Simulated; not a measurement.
# Ba5Mg20Si15, PBEsol: a self-consistent calculation at fixed positions

Program: an electronic-structure code (development build), plane waves with its own PAW datasets. The cell is a slab in vacuum. It was generated, and needn't be a real material.

## Input

Lengths are in Å, energies in eV and positions fractional. Keys for the starting density, mixing and convergence are left out.

```yaml
crystal:
  lattice:
    - [4.756907, 0.0, 0.0]
    - [0.031646, -8.850561, 0.0]
    - [0.0, 0.0, 38.49331319]
  atoms:
    - { symbol: Ba, position: [0.006064, 0.998347, 0.28474105] }
    - { symbol: Ba, position: [0.002759, 0.986244, 0.40880871] }
    - { symbol: Ba, position: [0.978479, 0.985736, 0.53045614] }
    - { symbol: Ba, position: [0.971993, 0.976297, 0.65496421] }
    - { symbol: Ba, position: [0.960526, 0.975845, 0.77774446] }
    - { symbol: Mg, position: [0.994373, 0.316462, 0.22081757] }
    - { symbol: Mg, position: [0.989042, 0.309176, 0.34610662] }
    - { symbol: Mg, position: [0.995611, 0.305117, 0.46949877] }
    - { symbol: Mg, position: [0.973037, 0.298273, 0.59351088] }
    - { symbol: Mg, position: [0.973591, 0.283211, 0.71788851] }
    - { symbol: Mg, position: [0.495505, 0.323935, 0.28355912] }
    - { symbol: Mg, position: [0.47199, 0.306418, 0.40756881] }
    - { symbol: Mg, position: [0.474203, 0.300567, 0.53045131] }
    - { symbol: Mg, position: [0.466235, 0.291364, 0.65342963] }
    - { symbol: Mg, position: [0.460489, 0.290206, 0.77848196] }
    - { symbol: Mg, position: [0.999603, 0.68106, 0.22371363] }
    - { symbol: Mg, position: [0.00486, 0.672747, 0.34469844] }
    - { symbol: Mg, position: [0.979009, 0.667494, 0.46912117] }
    - { symbol: Mg, position: [0.977526, 0.659396, 0.59151657] }
    - { symbol: Mg, position: [0.968476, 0.659235, 0.71529277] }
    - { symbol: Mg, position: [0.489559, 0.669716, 0.28533282] }
    - { symbol: Mg, position: [0.488508, 0.668758, 0.41019112] }
    - { symbol: Mg, position: [0.475816, 0.660774, 0.53096821] }
    - { symbol: Mg, position: [0.468149, 0.660814, 0.65480238] }
    - { symbol: Mg, position: [0.464899, 0.651487, 0.77671309] }
    - { symbol: Si, position: [0.987164, 0.489355, 0.28544554] }
    - { symbol: Si, position: [0.994604, 0.485745, 0.40819842] }
    - { symbol: Si, position: [0.967425, 0.483151, 0.53100444] }
    - { symbol: Si, position: [0.976842, 0.478014, 0.65339903] }
    - { symbol: Si, position: [0.965128, 0.463495, 0.77918243] }
    - { symbol: Si, position: [0.493877, 0.131885, 0.22214121] }
    - { symbol: Si, position: [0.490783, 0.137065, 0.3451147] }
    - { symbol: Si, position: [0.477586, 0.124436, 0.46896014] }
    - { symbol: Si, position: [0.464938, 0.126404, 0.59291267] }
    - { symbol: Si, position: [0.462089, 0.12136, 0.71560999] }
    - { symbol: Si, position: [0.501334, 0.862974, 0.22264603] }
    - { symbol: Si, position: [0.494577, 0.851137, 0.346072] }
    - { symbol: Si, position: [0.467478, 0.840914, 0.46960183] }
    - { symbol: Si, position: [0.47724, 0.841152, 0.59162606] }
    - { symbol: Si, position: [0.474024, 0.831792, 0.71599806] }
kpoints:
  mp_grid: { grid: [4, 2, 1], shift: [0.0, 0.5, 0.0] }
magnetization:
  spin_polarized: false
scf:
  occupations: { method: fermi_dirac }
  lower_state_search: "off"
hamiltonian:
  pseudopotentials: { kind: paw }
  xc: pbesol
efield:
  axis: 3
  dipole_correction: true
  amplitude: 0.254
basis:
  ecutwfc: 420
```

## Result

- Free energy: -76881.8849 eV per cell, -1922.0471 eV per atom (its zero depends on the PAW datasets)
- Energy extrapolated to zero smearing: -76881.6909 eV per cell
- Valence electrons: 310
- k-points at the start of the run: 4
- Spin: not polarised

Electrons near each atom are the smooth valence density's integral over a sphere (radii in Å: Ba 1.40, Mg 1.40, Si 1.40). The spheres may overlap, only waves up to 11 Å⁻¹ are summed, and the values aren't ionic charges.

| Atom | Electrons |
|---|---|
| Ba 1 | 7.38 |
| Ba 2 | 7.38 |
| Ba 3 | 7.38 |
| Ba 4 | 7.38 |
| Ba 5 | 7.35 |
| Mg 6 | 8.76 |
| Mg 7 | 8.88 |
| Mg 8 | 8.87 |
| Mg 9 | 8.88 |
| Mg 10 | 8.88 |
| Mg 11 | 8.88 |
| Mg 12 | 8.87 |
| Mg 13 | 8.87 |
| Mg 14 | 8.88 |
| Mg 15 | 8.83 |
| Mg 16 | 8.77 |
| Mg 17 | 8.86 |
| Mg 18 | 8.88 |
| Mg 19 | 8.87 |
| Mg 20 | 8.86 |
| Mg 21 | 8.86 |
| Mg 22 | 8.87 |
| Mg 23 | 8.87 |
| Mg 24 | 8.86 |
| Mg 25 | 8.80 |
| Si 26 | 3.17 |
| Si 27 | 3.16 |
| Si 28 | 3.17 |
| Si 29 | 3.14 |
| Si 30 | 3.01 |
| Si 31 | 3.06 |
| Si 32 | 3.14 |
| Si 33 | 3.16 |
| Si 34 | 3.17 |
| Si 35 | 3.15 |
| Si 36 | 3.06 |
| Si 37 | 3.13 |
| Si 38 | 3.18 |
| Si 39 | 3.13 |
| Si 40 | 3.14 |

Long-wave Fourier components of the smooth valence density, as the integral over the cell of the density times exp(-iG·r), in electrons:

| h k l | d, Å | Re | Im |
|---|---|---|---|
| 0 0 1 | 38.493 | -150 | 2.96 |
| 0 0 2 | 19.247 | -53.4 | 2.13 |
| 0 0 3 | 12.831 | 23.6 | -1.89 |
| 0 0 4 | 9.623 | 41.8 | -3.53 |
| 0 1 0 | 8.851 | -30.9 | -4.13 |
| 0 1 1 | 8.626 | 16.8 | 2.81 |
| 0 1 -1 | 8.626 | 13.5 | -0.23 |
| 0 1 2 | 8.041 | 4.76 | 0.25 |
| 0 1 -2 | 8.041 | 5.46 | 2.13 |
| 0 0 5 | 7.699 | 7.88 | -1.40 |
| 0 1 3 | 7.285 | -2.92 | -0.89 |
| 0 1 -3 | 7.285 | -1.60 | 1.70 |
| 0 1 4 | 6.514 | -5.58 | 1.89 |
| 0 1 -4 | 6.514 | -3.89 | -1.62 |

This state isn't known to be the ground state.
